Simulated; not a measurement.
# Ba2O6TbSb, r2SCAN: a self-consistent calculation at fixed positions

Program: an electronic-structure code (development build), plane waves with its own PAW datasets. The cell is strained, with displaced atoms. It was generated, and needn't be a real material.

## Input

Lengths are in Å, energies in eV and positions fractional. Keys for the starting density, mixing and convergence are left out.

```yaml
crystal:
  lattice:
    - [0.016098, 4.229544, 4.22074]
    - [4.230838, 0.013805, 4.223032]
    - [4.203713, 4.204711, 0.040931]
  atoms:
    - { symbol: Ba, position: [0.240435, 0.253149, 0.244656] }
    - { symbol: Ba, position: [0.761017, 0.749168, 0.755287] }
    - { symbol: O, position: [0.768353, 0.241763, 0.251759] }
    - { symbol: O, position: [0.232187, 0.777055, 0.243495] }
    - { symbol: O, position: [0.222401, 0.767667, 0.775174] }
    - { symbol: O, position: [0.763598, 0.244133, 0.745837] }
    - { symbol: O, position: [0.245664, 0.216621, 0.771624] }
    - { symbol: O, position: [0.759397, 0.772963, 0.224448] }
    - { symbol: Tb, position: [0.494214, 0.522002, 0.467251] }
    - { symbol: Sb, position: [0.997512, 0.00702, 0.002539] }
kpoints:
  mp_grid: { grid: [4, 4, 4], shift: [0.5, 0.5, 0.5] }
magnetization:
  spin_polarized: true
scf:
  occupations: { method: gaussian, width: 0.0267 }
hamiltonian:
  pseudopotentials: { kind: paw }
  xc: r2scan
total_charge: 1
basis:
  ecutwfc: 500
```

## Result

- Free energy: -31820.7327 eV per cell, -3182.0733 eV per atom (its zero depends on the PAW datasets)
- Energy extrapolated to zero smearing: -31820.7327 eV per cell
- Valence electrons: 89
- k-points at the start of the run: 32
- Spin: collinear
- Total spin moment of the cell: about 7.0 μB

Electrons near each atom are the smooth valence density's integral over a sphere (radii in Å: Ba 1.40, O 0.95, Tb 1.40, Sb 1.40). The spheres may overlap, only waves up to 11 Å⁻¹ are summed, and the values aren't ionic charges. The spin moments are the program's own, from other spheres that don't overlap.

| Atom | Electrons | Spin moment, μB |
|---|---|---|
| Ba 1 | 7.32 | 0.00 |
| Ba 2 | 7.32 | 0.00 |
| O 3 | 5.74 | 0.08 |
| O 4 | 5.78 | 0.08 |
| O 5 | 5.72 | 0.08 |
| O 6 | 5.67 | 0.10 |
| O 7 | 5.74 | 0.06 |
| O 8 | 5.74 | 0.07 |
| Tb 9 | 16.86 | 6.36 |
| Sb 10 | 13.82 | 0.00 |

Long-wave Fourier components of the smooth valence density, as its integral over the cell times exp(-iG·r), in electrons:

| h k l | d, Å | Re | Im |
|---|---|---|---|
| 1 1 1 | 4.885 | -3.48 | -1.96 |
| 0 1 0 | 4.864 | 0.57 | 1.47 |
| 1 0 0 | 4.860 | 0.58 | -0.32 |
| 0 0 1 | 4.822 | -0.14 | -3.15 |
| 1 0 1 | 4.210 | 24.0 | 2.28 |
| 0 1 1 | 4.209 | 24.4 | 1.72 |
| 1 1 0 | 4.201 | 24.5 | -2.37 |
| 1 2 1 | 2.989 | 17.9 | -1.58 |
| 2 1 1 | 2.988 | 17.4 | 0.66 |
| 1 -1 0 | 2.981 | 17.7 | 0.83 |
| 1 1 2 | 2.973 | 17.0 | 4.65 |
| 0 1 -1 | 2.960 | 17.3 | -2.89 |
| 1 0 -1 | 2.958 | 17.6 | -2.61 |
| 2 2 1 | 2.547 | -4.40 | -0.70 |

This state isn't known to be the ground state. An open f shell has many self-consistent states, and a run often ends in a higher one.
